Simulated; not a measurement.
# CF2H2, r2SCAN: a self-consistent calculation at fixed positions

Program: an electronic-structure code (development build), plane waves with its own PAW datasets. The system is an isolated atom, molecule or cluster in a periodic box.

## Input

Lengths are in Å, energies in eV and positions fractional. Keys for the starting density, mixing and convergence are left out.

```yaml
crystal:
  lattice:
    - [12.44683, 0.0, 0.0]
    - [0.0, 12.502393, 0.0]
    - [0.0, 0.0, 12.440188]
  atoms:
    - { symbol: C, position: [0.496148874, 0.470857169, 0.496382107] }
    - { symbol: F, position: [0.47635675, 0.574978313, 0.46908853] }
    - { symbol: H, position: [0.42691899, 0.434977144, 0.529625342] }
    - { symbol: F, position: [0.57308101, 0.468802167, 0.572853067] }
    - { symbol: H, position: [0.522594668, 0.425021687, 0.427146933] }
kpoints:
  mp_grid: { grid: [1, 1, 1], shift: [0.0, 0.0, 0.0] }
magnetization:
  spin_polarized: false
scf:
  occupations: { method: gaussian, width: 0.0333 }
  lower_state_search: "off"
hamiltonian:
  pseudopotentials: { kind: paw }
  xc: r2scan
basis:
  ecutwfc: 500
```

## Result

- Free energy: -1902.2553 eV per cell, -380.4511 eV per atom (its zero depends on the PAW datasets)
- Energy extrapolated to zero smearing: -1902.2553 eV per cell
- Valence electrons: 20
- k-points at the start of the run: 1
- Spin: not polarised

Electrons near each atom are the smooth valence density's integral over a sphere (radii in Å: C 1.06, F 0.96, H 0.66). The spheres may overlap, only waves up to 11 Å⁻¹ are summed, and the values aren't ionic charges.

| Atom | Electrons |
|---|---|
| C 1 | 5.25 |
| F 2 | 6.85 |
| H 3 | 0.95 |
| F 4 | 6.88 |
| H 5 | 0.91 |

Long-wave Fourier components of the smooth valence density, as its integral over the cell times exp(-iG·r), in electrons:

| h k l | d, Å | Re | Im |
|---|---|---|---|
| 0 1 0 | 12.502 | -18.4 | 0.40 |
| 1 0 0 | 12.447 | -18.7 | 1.72 |
| 0 0 1 | 12.440 | -18.6 | 1.44 |
| 1 1 0 | 8.821 | 18.1 | -2.31 |
| 1 -1 0 | 8.821 | 16.2 | -1.22 |
| 0 1 1 | 8.819 | 18.2 | -2.06 |
| 0 1 -1 | 8.819 | 16.1 | 1.00 |
| 1 0 1 | 8.799 | 16.0 | -2.49 |
| 1 0 -1 | 8.799 | 18.8 | -0.29 |
| 1 1 1 | 7.196 | -16.5 | 3.43 |
| 1 1 -1 | 7.196 | -17.3 | 0.77 |
| 1 -1 1 | 7.196 | -12.8 | 1.86 |
| 1 -1 -1 | 7.196 | -17.5 | -0.29 |
| 0 2 0 | 6.251 | 14.3 | -0.37 |

This state isn't known to be the ground state.
